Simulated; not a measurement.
# Pb2YIO4, r2SCAN with spin-orbit coupling: a self-consistent calculation at fixed positions

Program: an electronic-structure code (development build), plane waves with its own PAW datasets. The cell is a known structure type with other elements put in, at an estimated volume. It was generated, and needn't be a real material.

## Input

Lengths are in Å, energies in eV and positions fractional. Keys for the starting density, mixing and convergence are left out.

```yaml
crystal:
  lattice:
    - [3.868902, 0.0, 0.0]
    - [0.0, 3.868902, 0.0]
    - [0.0, 0.0, 9.481426]
  atoms:
    - { symbol: Pb, position: [0.5, 0.5, 0.7414] }
    - { symbol: Pb, position: [0.5, 0.5, 0.2586] }
    - { symbol: "Y", position: [0.0, 0.0, 0.0] }
    - { symbol: I, position: [0.0, 0.0, 0.5] }
    - { symbol: O, position: [0.5, 0.0, 0.858] }
    - { symbol: O, position: [0.0, 0.5, 0.858] }
    - { symbol: O, position: [0.5, 0.0, 0.142] }
    - { symbol: O, position: [0.0, 0.5, 0.142] }
kpoints:
  mp_grid: { grid: [5, 5, 2], shift: [0.0, 0.0, 0.0] }
magnetization:
  noncollinear: true
  spin_orbit: true
scf:
  occupations: { method: fermi_dirac }
hamiltonian:
  pseudopotentials: { kind: paw_fr }
  xc: r2scan
basis:
  ecutwfc: 500
```

## Result

- Free energy: -37423.7026 eV per cell, -4677.9628 eV per atom (its zero depends on the PAW datasets)
- Energy extrapolated to zero smearing: -37423.6587 eV per cell
- Valence electrons: 80
- k-points at the start of the run: 12
- Spin: spinor wavefunctions, with every site's spin moment under 0.01 μB

Electrons near each atom are the smooth valence density's integral over a sphere (radii in Å: Pb 1.40, Y 1.40, I 1.40, O 0.95). The spheres may overlap, only waves up to 11 Å⁻¹ are summed, and the values aren't ionic charges.

| Atom | Electrons |
|---|---|
| Pb 1 | 12.02 |
| Pb 2 | 12.02 |
| Y 3 | 8.93 |
| I 4 | 15.07 |
| O 5 | 5.70 |
| O 6 | 5.70 |
| O 7 | 5.70 |
| O 8 | 5.70 |

Long-wave Fourier components of the smooth valence density, as its integral over the cell times exp(-iG·r), in electrons:

| h k l | d, Å | Re | Im |
|---|---|---|---|
| 0 0 1 | 9.481 | 7.33 | 0.00 |
| 0 0 2 | 4.741 | -4.17 | 0.00 |
| 0 1 0 | 3.869 | 0.48 | 0.00 |
| 1 0 0 | 3.869 | 0.48 | 0.00 |
| 0 1 1 | 3.582 | -4.20 | 0.00 |
| 0 1 -1 | 3.582 | -4.20 | 0.00 |
| 1 0 1 | 3.582 | -4.20 | 0.00 |
| 1 0 -1 | 3.582 | -4.20 | 0.00 |
| 0 0 3 | 3.160 | -19.1 | 0.00 |
| 0 1 2 | 2.997 | 30.2 | 0.00 |
| 0 1 -2 | 2.997 | 30.2 | 0.00 |
| 1 0 2 | 2.997 | 30.2 | 0.00 |
| 1 0 -2 | 2.997 | 30.2 | 0.00 |
| 1 1 0 | 2.736 | 10.5 | 0.00 |

This state isn't known to be the ground state.
